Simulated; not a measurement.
# F6TlCs3, r2SCAN: a self-consistent calculation at fixed positions

Program: an electronic-structure code (development build), plane waves with its own PAW datasets. The cell is a slab in vacuum. It was generated, and needn't be a real material.

## Input

Lengths are in Å, energies in eV and positions fractional. Keys for the starting density, mixing and convergence are left out.

```yaml
crystal:
  lattice:
    - [6.927627, 0.0, 0.0]
    - [-0.137992, 9.583531, 0.0]
    - [0.0, 0.0, 15.458522]
  atoms:
    - { symbol: F, position: [0.241917, 0.788207, 0.100699] }
    - { symbol: F, position: [0.269879, 0.054918, 0.115359] }
    - { symbol: F, position: [0.461844, 0.587554, 0.195468] }
    - { symbol: F, position: [0.465001, 0.289414, 0.200649] }
    - { symbol: Tl, position: [0.119333, 0.939138, 0.011743] }
    - { symbol: F, position: [0.8712, 0.919437, 0.129176] }
    - { symbol: F, position: [0.822472, 0.472687, 0.157019] }
    - { symbol: Cs, position: [0.069856, 0.413247, 0.022197] }
    - { symbol: Cs, position: [0.575207, 0.671059, 0.031743] }
    - { symbol: Cs, position: [0.602684, 0.215029, 0.035307] }
kpoints:
  mp_grid: { grid: [3, 2, 1], shift: [0.5, 0.0, 0.0] }
magnetization:
  spin_polarized: false
scf:
  occupations: { method: fermi_dirac }
  lower_state_search: "off"
hamiltonian:
  pseudopotentials: { kind: paw }
  xc: r2scan
basis:
  ecutwfc: 500
```

## Result

- Free energy: -33371.2004 eV per cell, -3337.1200 eV per atom (its zero depends on the PAW datasets)
- Energy extrapolated to zero smearing: -33370.9629 eV per cell
- Valence electrons: 82
- k-points at the start of the run: 4
- Spin: not polarised

Electrons near each atom are the smooth valence density's integral over a sphere (radii in Å: F 0.96, Tl 1.40, Cs 1.40). The spheres may overlap, only waves up to 11 Å⁻¹ are summed, and the values aren't ionic charges.

| Atom | Electrons |
|---|---|
| F 1 | 6.65 |
| F 2 | 6.62 |
| F 3 | 6.46 |
| F 4 | 6.47 |
| Tl 5 | 11.21 |
| F 6 | 6.56 |
| F 7 | 6.56 |
| Cs 8 | 6.66 |
| Cs 9 | 6.67 |
| Cs 10 | 6.66 |

Long-wave Fourier components of the smooth valence density, as its integral over the cell times exp(-iG·r), in electrons:

| h k l | d, Å | Re | Im |
|---|---|---|---|
| 0 0 1 | 15.459 | 61.1 | -39.4 |
| 0 1 0 | 9.584 | 2.45 | 3.36 |
| 0 1 1 | 8.145 | 7.30 | 8.22 |
| 0 1 -1 | 8.145 | 6.53 | 0.78 |
| 0 0 2 | 7.729 | 20.1 | -44.8 |
| 1 0 0 | 6.927 | -3.23 | -8.87 |
| 1 0 1 | 6.321 | 1.16 | -0.18 |
| 1 0 -1 | 6.321 | 5.45 | -16.0 |
| 0 1 2 | 6.016 | 16.1 | 2.64 |
| 0 1 -2 | 6.016 | 8.54 | 7.12 |
| 1 -1 0 | 5.653 | 6.73 | -18.1 |
| 1 1 0 | 5.576 | 16.3 | -7.60 |
| 1 -1 1 | 5.309 | -7.70 | -18.6 |
| 1 -1 -1 | 5.309 | 12.1 | -7.56 |

This state isn't known to be the ground state.
